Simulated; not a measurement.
# AsRu, r2SCAN: a self-consistent calculation at fixed positions

Program: an electronic-structure code (development build), plane waves with its own PAW datasets. The cell is a known structure type with other elements put in, at an estimated volume. It was generated, and needn't be a real material.

## Input

Lengths are in Å, energies in eV and positions fractional. Keys for the starting density, mixing and convergence are left out.

```yaml
crystal:
  lattice:
    - [3.220287, 0.0, 0.0]
    - [0.0, 3.220287, 0.0]
    - [0.0, 0.0, 3.419367]
  atoms:
    - { symbol: As, position: [0.5, 0.5, 0.5] }
    - { symbol: Ru, position: [0.0, 0.0, 0.0] }
kpoints:
  mp_grid: { grid: [6, 6, 5], shift: [0.0, 0.0, 0.0] }
magnetization:
  spin_polarized: false
scf:
  occupations: { method: fermi_dirac }
  lower_state_search: "off"
hamiltonian:
  pseudopotentials: { kind: paw }
  xc: r2scan
basis:
  ecutwfc: 500
```

## Result

- Free energy: -10754.4788 eV per cell, -5377.2394 eV per atom (its zero depends on the PAW datasets)
- Energy extrapolated to zero smearing: -10754.4468 eV per cell
- Valence electrons: 31
- k-points at the start of the run: 30
- Spin: not polarised

Electrons near each atom are the smooth valence density's integral over a sphere (radii in Å: As 1.40, Ru 1.40). The spheres may overlap, only waves up to 11 Å⁻¹ are summed, and the values aren't ionic charges.

| Atom | Electrons |
|---|---|
| As 1 | 13.90 |
| Ru 2 | 14.82 |

Long-wave Fourier components of the smooth valence density, as its integral over the cell times exp(-iG·r), in electrons:

| h k l | d, Å | Re | Im |
|---|---|---|---|
| 0 0 1 | 3.419 | -0.08 | 0.00 |
| 0 1 0 | 3.220 | -0.20 | 0.00 |
| 1 0 0 | 3.220 | -0.20 | 0.00 |
| 0 1 1 | 2.344 | 15.6 | 0.00 |
| 0 1 -1 | 2.344 | 15.6 | 0.00 |
| 1 0 1 | 2.344 | 15.6 | 0.00 |
| 1 0 -1 | 2.344 | 15.6 | 0.00 |
| 1 1 0 | 2.277 | 15.1 | 0.00 |
| 1 -1 0 | 2.277 | 15.1 | 0.00 |
| 1 1 1 | 1.895 | -1.47 | 0.00 |
| 1 1 -1 | 1.895 | -1.47 | 0.00 |
| 1 -1 1 | 1.895 | -1.47 | 0.00 |
| 1 -1 -1 | 1.895 | -1.47 | 0.00 |
| 0 0 2 | 1.710 | 10.2 | 0.00 |

This state isn't known to be the ground state.
